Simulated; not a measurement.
# RuN6C6H3, r2SCAN: a self-consistent calculation at fixed positions

Program: an electronic-structure code (development build), plane waves with its own PAW datasets. The cell is a known structure type with other elements put in, then strained and with its atoms displaced. It was generated, and needn't be a real material.

## Input

Lengths are in Å, energies in eV and positions fractional. Keys for the starting density, mixing and convergence are left out.

```yaml
crystal:
  lattice:
    - [6.430496, 0.003116, 0.011846]
    - [-3.21255, 5.606765, -0.0008]
    - [0.010565, 0.005276, 5.722851]
  atoms:
    - { symbol: Ru, position: [0.977122, 0.975466, 0.991043] }
    - { symbol: "N", position: [0.370747, 0.981621, 0.323936] }
    - { symbol: "N", position: [0.003988, 0.378016, 0.323116] }
    - { symbol: "N", position: [0.609133, 0.611973, 0.336028] }
    - { symbol: "N", position: [0.018859, 0.640865, 0.665738] }
    - { symbol: "N", position: [0.643681, 0.998628, 0.677254] }
    - { symbol: "N", position: [0.393247, 0.404725, 0.674512] }
    - { symbol: C, position: [0.243404, 0.999077, 0.196224] }
    - { symbol: C, position: [0.020702, 0.2395, 0.206084] }
    - { symbol: C, position: [0.740509, 0.727492, 0.197127] }
    - { symbol: C, position: [0.009207, 0.759945, 0.790645] }
    - { symbol: C, position: [0.749211, 0.011218, 0.810599] }
    - { symbol: C, position: [0.239859, 0.2473, 0.77748] }
    - { symbol: H, position: [0.493563, 0.986769, 0.508342] }
    - { symbol: H, position: [0.993289, 0.503251, 0.519121] }
    - { symbol: H, position: [0.499559, 0.495342, 0.505805] }
kpoints:
  mp_grid: { grid: [3, 3, 3], shift: [0.0, 0.0, 0.5] }
magnetization:
  spin_polarized: false
scf:
  occupations: { method: fermi_dirac, width: 0.0176 }
  lower_state_search: "off"
hamiltonian:
  pseudopotentials: { kind: paw }
  xc: r2scan
basis:
  ecutwfc: 500
```

## Result

- Free energy: -9747.9735 eV per cell, -609.2483 eV per atom (its zero depends on the PAW datasets)
- Energy extrapolated to zero smearing: -9747.9672 eV per cell
- Valence electrons: 73
- k-points at the start of the run: 14
- Spin: not polarised

Electrons near each atom are the smooth valence density's integral over a sphere (radii in Å: Ru 1.40, N 1.02, C 1.06, H 0.66). The spheres may overlap, only waves up to 11 Å⁻¹ are summed, and the values aren't ionic charges.

| Atom | Electrons |
|---|---|
| Ru 1 | 16.23 |
| N 2 | 5.43 |
| N 3 | 5.35 |
| N 4 | 5.53 |
| N 5 | 5.67 |
| N 6 | 5.81 |
| N 7 | 5.48 |
| C 8 | 4.70 |
| C 9 | 4.64 |
| C 10 | 4.83 |
| C 11 | 5.13 |
| C 12 | 5.47 |
| C 13 | 4.57 |
| H 14 | 0.63 |
| H 15 | 0.73 |
| H 16 | 0.88 |

Long-wave Fourier components of the smooth valence density, as its integral over the cell times exp(-iG·r), in electrons:

| h k l | d, Å | Re | Im |
|---|---|---|---|
| 0 0 1 | 5.723 | 4.51 | 0.98 |
| 0 1 0 | 5.608 | 15.1 | 3.20 |
| 1 0 0 | 5.581 | 15.5 | 1.04 |
| 1 -1 0 | 5.576 | 16.4 | 0.84 |
| 0 1 1 | 4.009 | 15.9 | 2.36 |
| 1 0 1 | 4.004 | 14.5 | 3.01 |
| 0 1 -1 | 4.002 | 16.8 | 0.09 |
| 1 -1 1 | 3.998 | 14.5 | 0.35 |
| 1 -1 -1 | 3.989 | 15.8 | -0.91 |
| 1 0 -1 | 3.987 | 16.2 | 1.28 |
| 1 1 0 | 3.234 | -2.24 | 2.82 |
| 1 -2 0 | 3.231 | -7.21 | -0.66 |
| 2 -1 0 | 3.215 | -5.64 | 1.09 |
| 0 0 2 | 2.861 | -11.0 | 0.32 |

This state isn't known to be the ground state.
